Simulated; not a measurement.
# BSe, a composed functional: a self-consistent calculation at fixed positions

Program: an electronic-structure code (development build), plane waves with its own PAW datasets. The cell is a known structure type with other elements put in, then strained and with its atoms displaced. It was generated, and needn't be a real material.

## Input

Lengths are in Å, energies in eV and positions fractional. Keys for the starting density, mixing and convergence are left out.

```yaml
crystal:
  lattice:
    - [0.016094, 2.590302, 2.711303]
    - [2.596081, 0.040601, 2.686795]
    - [2.592445, 2.562159, 0.044237]
  atoms:
    - { symbol: B, position: [0.024238, 0.980281, 0.990511] }
    - { symbol: Se, position: [0.546052, 0.481069, 0.480912] }
kpoints:
  mp_grid: { grid: [4, 4, 4], shift: [0, 0, 0] }
magnetization:
  spin_polarized: false
scf:
  occupations: { method: cold, width: 0.2183 }
hamiltonian:
  pseudopotentials: { kind: paw }
  xc:
    exchange: pbe
    correlation: pbe
    exx: { coeff: 0.44, omega: 0.112 }
basis:
  ecutwfc: 420
```

## Result

The hybrid ran on the mesh above. Its free energy and density were then corrected to a 6×6×6 mesh, by adding the change that a PBE run showed between the two meshes.

- Free energy: -5624.6292 eV per cell, -2812.3146 eV per atom (its zero depends on the PAW datasets)
- Valence electrons: 19
- k-points at the start of the run: 36
- Spin: not polarised

Electrons near each atom are the smooth valence density's integral over a sphere (radii in Å: B 1.15, Se 1.40). The spheres may overlap, only waves up to 11 Å⁻¹ are summed, and the values aren't ionic charges.

| Atom | Electrons |
|---|---|
| B 1 | 2.01 |
| Se 2 | 14.80 |

Long-wave Fourier components of the smooth valence density, as its integral over the cell times exp(-iG·r), in electrons:

| h k l | d, Å | Re | Im |
|---|---|---|---|
| 1 1 1 | 3.046 | -9.73 | 0.59 |
| 1 0 0 | 3.021 | -9.26 | 2.92 |
| 0 1 0 | 2.984 | -9.56 | -1.14 |
| 0 0 1 | 2.979 | -9.54 | -1.22 |
| 1 1 0 | 2.676 | 10.7 | -1.72 |
| 0 1 1 | 2.586 | 10.2 | 2.45 |
| 1 0 1 | 2.555 | 10.3 | -1.70 |
| 2 1 1 | 1.873 | 7.04 | -2.44 |
| 1 2 1 | 1.867 | 7.41 | 0.53 |
| 1 0 -1 | 1.853 | 6.78 | -2.89 |
| 0 1 -1 | 1.824 | 7.23 | 0.00 |
| 1 1 2 | 1.822 | 7.19 | 0.51 |
| 1 -1 0 | 1.813 | 6.58 | -2.81 |
| 2 2 1 | 1.618 | -5.93 | 1.32 |

This state isn't known to be the ground state.
